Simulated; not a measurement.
# SHf, RPBE: a self-consistent calculation at fixed positions

Program: an electronic-structure code (development build), plane waves with its own PAW datasets. The system is an isolated atom, molecule or cluster in a periodic box.

## Input

Lengths are in Å, energies in eV and positions fractional. Keys for the starting density, mixing and convergence are left out.

```yaml
crystal:
  lattice:
    - [12.130457, 0.0, 0.0]
    - [0.0, 12.130457, 0.0]
    - [0.0, 0.0, 12.130457]
  atoms:
    - { symbol: S, position: [0.5, 0.5, 0.349836694], spin: 2.0 }
    - { symbol: Hf, position: [0.5, 0.5, 0.650163306] }
kpoints:
  mp_grid: { grid: [1, 1, 1], shift: [0.0, 0.0, 0.0] }
magnetization:
  spin_polarized: true
scf:
  occupations: { method: fermi_dirac }
hamiltonian:
  pseudopotentials: { kind: paw }
  xc: rpbe
basis:
  ecutwfc: 420
```

## Result

- Free energy: -16632.1202 eV per cell, -8316.0601 eV per atom (its zero depends on the PAW datasets)
- Energy extrapolated to zero smearing: -16632.0550 eV per cell
- Valence electrons: 32
- k-points at the start of the run: 1 (the crystal's symmetry wasn't imposed)
- Spin: collinear
- Total spin moment of the cell: about 0.0 μB

Electrons near each atom are the smooth valence density's integral over a sphere (radii in Å: S 1.32, Hf 1.40). The spheres may overlap, only waves up to 11 Å⁻¹ are summed, and the values aren't ionic charges. The spin moments are the program's own, from other spheres that don't overlap.

| Atom | Electrons | Spin moment, μB |
|---|---|---|
| S 1 | 4.84 | 1.14 |
| Hf 2 | 23.53 | -1.00 |

Long-wave Fourier components of the smooth valence density, as its integral over the cell times exp(-iG·r), in electrons:

| h k l | d, Å | Re | Im |
|---|---|---|---|
| 0 0 1 | 12.130 | -18.1 | 15.2 |
| 0 1 0 | 12.130 | -30.8 | -0.01 |
| 1 0 0 | 12.130 | -30.8 | 0.01 |
| 0 1 1 | 8.578 | 17.5 | -14.9 |
| 0 1 -1 | 8.578 | 17.5 | 14.9 |
| 1 0 1 | 8.578 | 17.5 | -14.9 |
| 1 0 -1 | 8.578 | 17.5 | 14.9 |
| 1 1 0 | 8.578 | 29.8 | 0.00 |
| 1 -1 0 | 8.578 | 29.7 | -0.01 |
| 1 1 1 | 7.003 | -16.9 | 14.6 |
| 1 1 -1 | 7.003 | -16.9 | -14.6 |
| 1 -1 1 | 7.003 | -16.9 | 14.7 |
| 1 -1 -1 | 7.003 | -16.9 | -14.7 |
| 0 0 2 | 6.065 | -8.62 | -16.9 |

This state isn't known to be the ground state.
